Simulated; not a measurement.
# Lu4S8Mg2, revPBE: a self-consistent calculation at fixed positions

Program: an electronic-structure code (development build), plane waves with its own PAW datasets. The cell is a slab in vacuum. It was generated, and needn't be a real material.

## Input

Lengths are in Å, energies in eV and positions fractional. Keys for the starting density, mixing and convergence are left out.

```yaml
crystal:
  lattice:
    - [10.637596, 0.0, 0.0]
    - [-0.159538, -7.551827, 0.0]
    - [0.0, 0.0, 19.0338717]
  atoms:
    - { symbol: Lu, position: [0.739966, 0.375102, 0.44975643] }
    - { symbol: Lu, position: [0.757966, 0.881077, 0.44757343] }
    - { symbol: Lu, position: [0.015224, 0.621424, 0.54816747] }
    - { symbol: Lu, position: [0.502404, 0.105827, 0.54901184] }
    - { symbol: S, position: [0.517687, 0.881735, 0.44729117] }
    - { symbol: S, position: [0.998943, 0.386297, 0.4484142] }
    - { symbol: S, position: [0.764538, 0.102955, 0.55120926] }
    - { symbol: S, position: [0.753538, 0.590513, 0.5496196] }
    - { symbol: S, position: [0.503844, 0.36102, 0.44783166] }
    - { symbol: S, position: [0.995337, 0.863011, 0.44657231] }
    - { symbol: S, position: [0.268129, 0.609343, 0.55112698] }
    - { symbol: S, position: [0.253338, 0.119932, 0.55342769] }
    - { symbol: Mg, position: [0.119266, 0.123826, 0.44658312] }
    - { symbol: Mg, position: [0.37908, 0.619163, 0.45164936] }
kpoints:
  mp_grid: { grid: [2, 3, 1], shift: [0.5, 0.5, 0.0] }
magnetization:
  spin_polarized: false
scf:
  occupations: { method: fermi_dirac }
  lower_state_search: "off"
hamiltonian:
  pseudopotentials: { kind: paw }
  xc: revpbe
efield:
  axis: 3
  dipole_correction: true
  amplitude: 0.258
basis:
  ecutwfc: 420
```

## Result

- Free energy: -70068.2399 eV per cell, -5004.8743 eV per atom (its zero depends on the PAW datasets)
- Energy extrapolated to zero smearing: -70068.1676 eV per cell
- Valence electrons: 168
- k-points at the start of the run: 3
- Spin: not polarised

Electrons near each atom are the smooth valence density's integral over a sphere (radii in Å: Lu 1.40, S 1.32, Mg 1.40). The spheres may overlap, only waves up to 11 Å⁻¹ are summed, and the values aren't ionic charges.

| Atom | Electrons |
|---|---|
| Lu 1 | 22.88 |
| Lu 2 | 22.88 |
| Lu 3 | 22.72 |
| Lu 4 | 22.74 |
| S 5 | 5.44 |
| S 6 | 5.38 |
| S 7 | 5.29 |
| S 8 | 5.32 |
| S 9 | 5.42 |
| S 10 | 5.45 |
| S 11 | 5.29 |
| S 12 | 5.22 |
| Mg 13 | 8.99 |
| Mg 14 | 9.11 |

Long-wave Fourier components of the smooth valence density, as its integral over the cell times exp(-iG·r), in electrons:

| h k l | d, Å | Re | Im |
|---|---|---|---|
| 0 0 1 | 19.034 | -157 | -7.20 |
| 1 0 0 | 10.635 | -0.45 | 33.6 |
| 0 0 2 | 9.517 | 128 | 12.9 |
| 1 0 1 | 9.284 | 12.5 | -31.9 |
| 1 0 -1 | 9.284 | -11.5 | -31.1 |
| 0 1 0 | 7.552 | 1.33 | 0.28 |
| 1 0 2 | 7.092 | -22.4 | 26.4 |
| 1 0 -2 | 7.092 | 21.5 | 25.1 |
| 0 1 1 | 7.019 | -1.37 | -0.41 |
| 0 1 -1 | 7.019 | -0.73 | -0.21 |
| 0 0 3 | 6.345 | -86.5 | -16.2 |
| 1 -1 0 | 6.220 | -24.5 | -19.3 |
| 1 1 0 | 6.097 | -20.7 | 25.0 |
| 0 1 2 | 5.916 | 0.95 | 0.51 |

This state isn't known to be the ground state.
